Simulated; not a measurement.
# CuCl2SrCaO2, r2SCAN: a self-consistent calculation at fixed positions

Program: an electronic-structure code (development build), plane waves with its own PAW datasets. The cell is a crystal's, with a point defect. It was generated, and needn't be a real material.

## Input

Lengths are in Å, energies in eV and positions fractional. Keys for the starting density, mixing and convergence are left out.

```yaml
crystal:
  lattice:
    - [0.008834, 4.017142, 0.028077]
    - [4.011744, 0.008834, -0.007166]
    - [2.024213, 1.95843, -7.830154]
  atoms:
    - { symbol: Cu, position: [0.511754, 0.532199, 0.019544] }
    - { symbol: Cl, position: [0.214093, 0.350432, 0.359387] }
    - { symbol: Cl, position: [0.678525, 0.672802, 0.63964] }
    - { symbol: Sr, position: [0.092434, 0.10606, 0.787644] }
    - { symbol: Ca, position: [0.910737, 0.788763, 0.19905] }
    - { symbol: O, position: [0.576048, 0.969996, 0.988891] }
    - { symbol: O, position: [0.030179, 0.495001, 0.993924] }
kpoints:
  mp_grid: { grid: [5, 5, 3], shift: [0.0, 0.5, 0.0] }
magnetization:
  spin_polarized: false
scf:
  occupations: { method: fermi_dirac }
  lower_state_search: "off"
hamiltonian:
  pseudopotentials: { kind: paw }
  xc: r2scan
basis:
  ecutwfc: 500
```

## Result

- Free energy: -15321.8548 eV per cell, -2188.8364 eV per atom (its zero depends on the PAW datasets)
- Energy extrapolated to zero smearing: -15321.8354 eV per cell
- Valence electrons: 65
- k-points at the start of the run: 38
- Spin: not polarised

Electrons near each atom are the smooth valence density's integral over a sphere (radii in Å: Cu 1.40, Cl 1.28, Sr 1.40, Ca 1.40, O 0.95). The spheres may overlap, only waves up to 11 Å⁻¹ are summed, and the values aren't ionic charges.

| Atom | Electrons |
|---|---|
| Cu 1 | 19.20 |
| Cl 2 | 6.29 |
| Cl 3 | 6.27 |
| Sr 4 | 8.09 |
| Ca 5 | 8.55 |
| O 6 | 5.75 |
| O 7 | 5.68 |

Long-wave Fourier components of the smooth valence density, as its integral over the cell times exp(-iG·r), in electrons:

| h k l | d, Å | Re | Im |
|---|---|---|---|
| 0 0 1 | 7.840 | 26.3 | -1.60 |
| 0 0 2 | 3.920 | 13.2 | -4.10 |
| 1 0 0 | 3.904 | -5.62 | 2.50 |
| 0 1 1 | 3.890 | -6.78 | 10.5 |
| 0 1 0 | 3.883 | -14.4 | 7.24 |
| 1 0 1 | 3.878 | -11.9 | 1.98 |
| 1 0 -1 | 3.207 | -11.2 | 3.87 |
| 0 1 2 | 3.188 | -6.10 | 6.11 |
| 0 1 -1 | 3.177 | -14.2 | -0.24 |
| 1 0 2 | 3.164 | -11.1 | 7.18 |
| 1 1 1 | 2.845 | 19.2 | 1.26 |
| 1 -1 0 | 2.832 | 19.8 | 4.51 |
| 1 1 0 | 2.680 | 0.26 | -2.03 |
| 1 -1 -1 | 2.674 | 7.03 | 3.75 |

This state isn't known to be the ground state.
